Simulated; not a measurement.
# Hg2W2Br2, r2SCAN: a self-consistent calculation at fixed positions

Program: an electronic-structure code (development build), plane waves with its own PAW datasets. The cell is a known structure type with other elements put in, at an estimated volume. It was generated, and needn't be a real material.

## Input

Lengths are in Å, energies in eV and positions fractional. Keys for the starting density, mixing and convergence are left out.

```yaml
crystal:
  lattice:
    - [4.298723, 0.0, 0.0]
    - [0.0, 4.298723, 0.0]
    - [0.0, 0.0, 7.366642]
  atoms:
    - { symbol: Hg, position: [0.0, 0.5, 0.155] }
    - { symbol: Hg, position: [0.5, 0.0, 0.845] }
    - { symbol: W, position: [0.0, 0.0, 0.0] }
    - { symbol: W, position: [0.5, 0.5, 0.0] }
    - { symbol: Br, position: [0.0, 0.5, 0.68] }
    - { symbol: Br, position: [0.5, 0.0, 0.32] }
kpoints:
  mp_grid: { grid: [4, 4, 3], shift: [0.5, 0.5, 0.0] }
magnetization:
  spin_polarized: false
scf:
  occupations: { method: fermi_dirac }
  lower_state_search: "off"
hamiltonian:
  pseudopotentials: { kind: paw }
  xc: r2scan
basis:
  ecutwfc: 500
```

## Result

- Free energy: -54024.0159 eV per cell, -9004.0027 eV per atom (its zero depends on the PAW datasets)
- Energy extrapolated to zero smearing: -54023.8706 eV per cell
- Valence electrons: 82
- k-points at the start of the run: 6
- Spin: not polarised

Electrons near each atom are the smooth valence density's integral over a sphere (radii in Å: Hg 1.40, W 1.40, Br 1.40). The spheres may overlap, only waves up to 11 Å⁻¹ are summed, and the values aren't ionic charges.

| Atom | Electrons |
|---|---|
| Hg 1 | 19.33 |
| Hg 2 | 19.33 |
| W 3 | 12.88 |
| W 4 | 12.88 |
| Br 5 | 6.01 |
| Br 6 | 6.01 |

Long-wave Fourier components of the smooth valence density, as its integral over the cell times exp(-iG·r), in electrons:

| h k l | d, Å | Re | Im |
|---|---|---|---|
| 0 0 1 | 7.367 | 40.2 | 0.00 |
| 0 1 1 | 3.713 | 0.00 | 16.8 |
| 0 1 -1 | 3.713 | 0.00 | -16.8 |
| 1 0 1 | 3.713 | 0.00 | -16.8 |
| 1 0 -1 | 3.713 | 0.00 | 16.8 |
| 0 0 2 | 3.683 | 2.56 | 0.00 |
| 1 1 0 | 3.040 | -15.9 | 0.00 |
| 1 -1 0 | 3.040 | -15.9 | 0.00 |
| 1 1 1 | 2.810 | 2.42 | 0.00 |
| 1 1 -1 | 2.810 | 2.42 | 0.00 |
| 1 -1 1 | 2.810 | 2.42 | 0.00 |
| 1 -1 -1 | 2.810 | 2.42 | 0.00 |
| 0 1 2 | 2.797 | 0.00 | 25.8 |
| 0 1 -2 | 2.797 | 0.00 | -25.8 |

This state isn't known to be the ground state.
